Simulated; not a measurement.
# Y2C4, PBE with spin-orbit coupling: a self-consistent calculation at fixed positions

Program: an electronic-structure code (development build), plane waves with its own PAW datasets. The cell is disordered. It was generated, and needn't be a real material.

## Input

Lengths are in Å, energies in eV and positions fractional. Keys for the starting density, mixing and convergence are left out.

```yaml
crystal:
  lattice:
    - [4.471462, -0.581, -0.254819]
    - [-0.088278, 3.98047, 0.353817]
    - [-0.06363, -0.208955, 4.985966]
  atoms:
    - { symbol: "Y", position: [0.551385, 0.541258, 0.643283] }
    - { symbol: "Y", position: [0.956919, 0.179122, 0.091026] }
    - { symbol: C, position: [0.607859, 0.608503, 0.144146] }
    - { symbol: C, position: [0.869196, 0.108011, 0.585597] }
    - { symbol: C, position: [0.224462, 0.98041, 0.603806] }
    - { symbol: C, position: [0.415076, 0.953211, 0.963676] }
kpoints:
  mp_grid: { grid: [4, 5, 4], shift: [0.0, 0.5, 0.5] }
magnetization:
  noncollinear: true
  spin_orbit: true
scf:
  occupations: { method: methfessel_paxton, width: 0.0142 }
hamiltonian:
  pseudopotentials: { kind: paw_fr }
  xc: pbe
basis:
  ecutwfc: 420
```

## Result

- Free energy: -8696.9957 eV per cell, -1449.4993 eV per atom (its zero depends on the PAW datasets)
- Energy extrapolated to zero smearing: -8696.9956 eV per cell
- Valence electrons: 38
- k-points at the start of the run: 40
- Spin: spinor wavefunctions, with every site's spin moment under 0.01 μB

Electrons near each atom are the smooth valence density's integral over a sphere (radii in Å: Y 1.40, C 1.06). The spheres may overlap, only waves up to 11 Å⁻¹ are summed, and the values aren't ionic charges.

| Atom | Electrons |
|---|---|
| Y 1 | 9.04 |
| Y 2 | 8.93 |
| C 3 | 3.48 |
| C 4 | 3.59 |
| C 5 | 3.51 |
| C 6 | 3.47 |

Long-wave Fourier components of the smooth valence density, as its integral over the cell times exp(-iG·r), in electrons:

| h k l | d, Å | Re | Im |
|---|---|---|---|
| 0 0 1 | 4.977 | 1.52 | 3.71 |
| 1 0 0 | 4.454 | -2.53 | 4.14 |
| 0 1 0 | 3.946 | 2.05 | -3.23 |
| 1 0 -1 | 3.417 | 1.62 | 5.59 |
| 1 0 1 | 3.229 | 4.35 | -4.73 |
| 1 -1 0 | 3.206 | 6.92 | 4.57 |
| 0 1 1 | 3.151 | 0.77 | -3.51 |
| 0 1 -1 | 3.037 | 4.80 | -1.31 |
| 1 -1 -1 | 2.788 | -6.00 | 2.14 |
| 1 1 0 | 2.753 | 8.92 | -11.5 |
| 1 -1 1 | 2.611 | 0.03 | 4.26 |
| 0 0 2 | 2.489 | 3.37 | -12.0 |
| 1 1 -1 | 2.418 | -2.50 | -4.17 |
| 1 1 1 | 2.400 | -2.70 | -0.44 |

This state isn't known to be the ground state.
